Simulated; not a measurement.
# B6K2H6, a composed functional: a self-consistent calculation at fixed positions

Program: an electronic-structure code (development build), plane waves with its own PAW datasets. The cell is strained, with displaced atoms. It was generated, and needn't be a real material.

## Input

Lengths are in Å, energies in eV and positions fractional. Keys for the starting density, mixing and convergence are left out.

```yaml
crystal:
  lattice:
    - [0.032349, 4.465619, 4.390722]
    - [4.350357, 0.037848, 4.385223]
    - [4.37675, 4.486514, 0.011454]
  atoms:
    - { symbol: B, position: [0.85357, 0.130476, 0.147351] }
    - { symbol: B, position: [0.139488, 0.851418, 0.146402] }
    - { symbol: B, position: [0.106173, 0.867594, 0.87398] }
    - { symbol: B, position: [0.854235, 0.143326, 0.863102] }
    - { symbol: B, position: [0.137773, 0.152259, 0.857086] }
    - { symbol: B, position: [0.857496, 0.870067, 0.126982] }
    - { symbol: K, position: [0.26176, 0.254133, 0.242352] }
    - { symbol: K, position: [0.74576, 0.738881, 0.761856] }
    - { symbol: H, position: [0.741637, 0.250599, 0.269972] }
    - { symbol: H, position: [0.25496, 0.75056, 0.249105] }
    - { symbol: H, position: [0.25967, 0.758132, 0.735331] }
    - { symbol: H, position: [0.742636, 0.261571, 0.732387] }
    - { symbol: H, position: [0.263887, 0.244607, 0.743176] }
    - { symbol: H, position: [0.748815, 0.733487, 0.254772] }
kpoints:
  mp_grid: { grid: [4, 4, 4], shift: [0.5, 0.5, 0.0] }
magnetization:
  spin_polarized: false
scf:
  occupations: { method: methfessel_paxton, width: 0.037 }
  lower_state_search: "off"
hamiltonian:
  pseudopotentials: { kind: paw }
  xc: { exchange: r2scan, correlation: pbe }
basis:
  ecutwfc: 500
```

## Result

- Free energy: -4122.8378 eV per cell, -294.4884 eV per atom (its zero depends on the PAW datasets)
- Energy extrapolated to zero smearing: -4122.8378 eV per cell
- Valence electrons: 42
- k-points at the start of the run: 32
- Spin: not polarised

Electrons near each atom are the smooth valence density's integral over a sphere (radii in Å: B 1.15, K 1.40, H 0.66). The spheres may overlap, only waves up to 11 Å⁻¹ are summed, and the values aren't ionic charges.

| Atom | Electrons |
|---|---|
| B 1 | 3.80 |
| B 2 | 3.72 |
| B 3 | 3.95 |
| B 4 | 3.84 |
| B 5 | 3.68 |
| B 6 | 4.04 |
| K 7 | 7.82 |
| K 8 | 7.82 |
| H 9 | 0.91 |
| H 10 | 0.99 |
| H 11 | 0.88 |
| H 12 | 0.88 |
| H 13 | 1.00 |
| H 14 | 0.89 |

Long-wave Fourier components of the smooth valence density, as its integral over the cell times exp(-iG·r), in electrons:

| h k l | d, Å | Re | Im |
|---|---|---|---|
| 1 1 1 | 5.106 | 9.18 | 0.18 |
| 0 0 1 | 5.088 | 9.69 | -0.14 |
| 1 0 0 | 5.056 | 8.26 | 0.52 |
| 0 1 0 | 5.048 | 8.26 | -0.15 |
| 1 0 1 | 4.457 | -3.61 | 0.82 |
| 1 1 0 | 4.382 | -3.54 | 0.63 |
| 0 1 1 | 4.347 | -3.27 | 0.01 |
| 1 1 2 | 3.133 | 10.9 | -0.09 |
| 2 1 1 | 3.131 | 10.6 | 0.09 |
| 0 1 -1 | 3.119 | 10.7 | 0.69 |
| 1 -1 0 | 3.091 | 11.0 | -0.51 |
| 1 2 1 | 3.088 | 10.7 | 0.12 |
| 1 0 -1 | 3.084 | 11.0 | -0.03 |
| 2 1 2 | 2.690 | 0.32 | 0.35 |

This state isn't known to be the ground state.
